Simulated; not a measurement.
# Co3TbGa2, PBE: a self-consistent calculation at fixed positions

Program: an electronic-structure code (development build), plane waves with its own PAW datasets. The cell is strained, with displaced atoms. It was generated, and needn't be a real material.

## Input

Lengths are in Å, energies in eV and positions fractional. Keys for the starting density, mixing and convergence are left out.

```yaml
crystal:
  lattice:
    - [4.325695, 7.449887, 0.014189]
    - [-4.295425, 7.432411, 0.05885]
    - [-0.02059, 0.019441, 3.973599]
  atoms:
    - { symbol: Co, position: [0.531111, 0.474617, 0.477905] }
    - { symbol: Co, position: [0.480955, 0.998186, 0.481193] }
    - { symbol: Co, position: [0.003535, 0.505147, 0.569716] }
    - { symbol: Tb, position: [0.980489, 0.971699, 0.958129] }
    - { symbol: Ga, position: [0.337821, 0.312648, 0.971483] }
    - { symbol: Ga, position: [0.652635, 0.674201, 0.038028] }
kpoints:
  mp_grid: { grid: [3, 3, 5], shift: [0.0, 0.0, 0.5] }
magnetization:
  spin_polarized: false
scf:
  occupations: { method: fermi_dirac }
  lower_state_search: "off"
hamiltonian:
  pseudopotentials: { kind: paw }
  xc: pbe
basis:
  ecutwfc: 420
```

## Result

- Free energy: -32870.1306 eV per cell, -5478.3551 eV per atom (its zero depends on the PAW datasets)
- Energy extrapolated to zero smearing: -32869.2483 eV per cell
- Valence electrons: 96
- k-points at the start of the run: 23
- Spin: not polarised

Electrons near each atom are the smooth valence density's integral over a sphere (radii in Å: Co 1.39, Tb 1.40, Ga 1.40). The spheres may overlap, only waves up to 11 Å⁻¹ are summed, and the values aren't ionic charges.

| Atom | Electrons |
|---|---|
| Co 1 | 15.80 |
| Co 2 | 15.84 |
| Co 3 | 15.79 |
| Tb 4 | 16.69 |
| Ga 5 | 11.49 |
| Ga 6 | 11.50 |

Long-wave Fourier components of the smooth valence density, as its integral over the cell times exp(-iG·r), in electrons:

| h k l | d, Å | Re | Im |
|---|---|---|---|
| 1 0 0 | 7.473 | -12.1 | 2.55 |
| 0 1 0 | 7.446 | -9.34 | 0.74 |
| 1 1 0 | 7.441 | -12.4 | 2.34 |
| 1 -1 0 | 4.310 | 20.0 | -7.77 |
| 2 1 0 | 4.307 | 19.6 | 16.1 |
| 1 2 0 | 4.292 | 19.3 | 3.89 |
| 0 0 1 | 3.973 | -7.49 | 5.32 |
| 2 0 0 | 3.736 | 45.0 | 0.17 |
| 0 2 0 | 3.723 | 40.3 | 7.33 |
| 2 2 0 | 3.720 | 42.9 | 7.35 |
| 0 1 1 | 3.526 | 18.8 | 1.51 |
| 1 1 1 | 3.519 | 8.90 | 1.84 |
| 1 0 -1 | 3.514 | 12.8 | -12.5 |
| 1 0 1 | 3.502 | 19.3 | 13.3 |

This state isn't known to be the ground state.
